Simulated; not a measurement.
# NbSnIr, r2SCAN: a self-consistent calculation at fixed positions

Program: an electronic-structure code (development build), plane waves with its own PAW datasets. The cell is a known structure type with other elements put in, then strained and with its atoms displaced. It was generated, and needn't be a real material.

## Input

Lengths are in Å, energies in eV and positions fractional. Keys for the starting density, mixing and convergence are left out.

```yaml
crystal:
  lattice:
    - [-0.029291, 3.265582, 3.167825]
    - [3.234422, -0.01243, 3.150965]
    - [3.240696, 3.254995, -0.018704]
  atoms:
    - { symbol: Nb, position: [0.992534, 0.998762, 0.010121] }
    - { symbol: Sn, position: [0.259525, 0.232408, 0.262016] }
    - { symbol: Ir, position: [0.509588, 0.479869, 0.496375] }
kpoints:
  mp_grid: { grid: [5, 5, 5], shift: [0.5, 0.0, 0.0] }
magnetization:
  spin_polarized: false
scf:
  occupations: { method: fermi_dirac }
  lower_state_search: "off"
hamiltonian:
  pseudopotentials: { kind: paw }
  xc: r2scan
basis:
  ecutwfc: 500
```

## Result

- Free energy: -22549.3560 eV per cell, -7516.4520 eV per atom (its zero depends on the PAW datasets)
- Energy extrapolated to zero smearing: -22549.2951 eV per cell
- Valence electrons: 44
- k-points at the start of the run: 63
- Spin: not polarised

Electrons near each atom are the smooth valence density's integral over a sphere (radii in Å: Nb 1.40, Sn 1.40, Ir 1.40). The spheres may overlap, only waves up to 11 Å⁻¹ are summed, and the values aren't ionic charges.

| Atom | Electrons |
|---|---|
| Nb 1 | 11.05 |
| Sn 2 | 12.58 |
| Ir 3 | 15.79 |

Long-wave Fourier components of the smooth valence density, as the integral over the cell of the density times exp(-iG·r), in electrons:

| h k l | d, Å | Re | Im |
|---|---|---|---|
| 1 0 0 | 3.749 | -4.31 | -8.46 |
| 0 0 1 | 3.734 | -4.47 | -10.4 |
| 0 1 0 | 3.723 | -2.57 | -11.0 |
| 1 1 1 | 3.704 | -3.44 | 8.37 |
| 1 0 1 | 3.266 | 9.36 | 0.67 |
| 0 1 1 | 3.252 | 9.11 | 0.88 |
| 1 1 0 | 3.169 | 8.95 | 0.65 |
| 1 -1 0 | 2.313 | 18.0 | -2.21 |
| 1 1 2 | 2.296 | 18.0 | -0.16 |
| 1 0 -1 | 2.282 | 17.8 | 0.02 |
| 0 1 -1 | 2.275 | 17.7 | 2.19 |
| 2 1 1 | 2.274 | 17.7 | -0.13 |
| 1 2 1 | 2.257 | 17.4 | 2.01 |
| 2 0 1 | 1.969 | -0.84 | 5.58 |

This state isn't known to be the ground state.
